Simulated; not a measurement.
# S4GeHgCu2, HSE06: a self-consistent calculation at fixed positions

Program: an electronic-structure code (development build), plane waves with its own PAW datasets. The cell matches entry 1532032 of the Crystallography Open Database, at 0.980 times its volume per atom.

## Input

Lengths are in Å, energies in eV and positions fractional. Keys for the starting density, mixing and convergence are left out.

```yaml
crystal:
  lattice:
    - [0.0, 5.451213, 0.0]
    - [5.451213, 0.0, 0.0]
    - [2.725607, 2.725607, -5.236485]
  atoms:
    - { symbol: S, position: [0.4, 0.4, 0.7358] }
    - { symbol: S, position: [0.6, 0.1358, 0.2642] }
    - { symbol: S, position: [0.8642, 0.8642, 0.7358] }
    - { symbol: S, position: [0.1358, 0.6, 0.2642] }
    - { symbol: Ge, position: [0.5, 0.5, 0.0] }
    - { symbol: Hg, position: [0.0, 0.0, 0.0] }
    - { symbol: Cu, position: [0.75, 0.25, 0.5] }
    - { symbol: Cu, position: [0.25, 0.75, 0.5] }
kpoints:
  mp_grid: { grid: [2, 2, 2], shift: [0, 0, 0] }
magnetization:
  spin_polarized: false
scf:
  occupations: { method: fermi_dirac }
hamiltonian:
  pseudopotentials: { kind: paw }
  xc: hse06
basis:
  ecutwfc: 420
```

## Result

The hybrid ran on the mesh above. Its free energy and density were then corrected to a 4×4×4 mesh, by adding the change that a PBE run showed between the two meshes.

- Free energy: -34974.1227 eV per cell, -4371.7653 eV per atom (its zero depends on the PAW datasets)
- Valence electrons: 96
- k-points at the start of the run: 4
- Spin: not polarised

Electrons near each atom are the smooth valence density's integral over a sphere (radii in Å: S 1.32, Ge 1.40, Hg 1.40, Cu 1.40). The spheres may overlap, only waves up to 11 Å⁻¹ are summed, and the values aren't ionic charges.

| Atom | Electrons |
|---|---|
| S 1 | 5.49 |
| S 2 | 5.49 |
| S 3 | 5.49 |
| S 4 | 5.49 |
| Ge 5 | 13.25 |
| Hg 6 | 18.72 |
| Cu 7 | 18.85 |
| Cu 8 | 18.85 |

Long-wave Fourier components of the smooth valence density, as its integral over the cell times exp(-iG·r), in electrons:

| h k l | d, Å | Re | Im |
|---|---|---|---|
| 0 0 1 | 5.237 | -7.33 | 0.00 |
| 0 1 0 | 4.835 | 3.35 | 0.00 |
| 1 0 0 | 4.835 | 3.35 | 0.00 |
| 0 1 1 | 4.835 | 3.35 | 0.00 |
| 1 0 1 | 4.835 | 3.35 | 0.00 |
| 1 -1 0 | 3.855 | -6.50 | 0.00 |
| 1 1 1 | 3.855 | -6.50 | 0.00 |
| 1 -1 1 | 3.104 | 52.2 | 10.9 |
| 1 -1 -1 | 3.104 | 52.2 | -10.9 |
| 1 1 0 | 3.104 | 52.2 | 10.9 |
| 1 1 2 | 3.104 | 52.2 | -10.9 |
| 0 1 2 | 2.940 | 3.82 | 0.00 |
| 0 1 -1 | 2.940 | 3.82 | 0.00 |
| 1 0 2 | 2.940 | 3.82 | 0.00 |

This state isn't known to be the ground state.
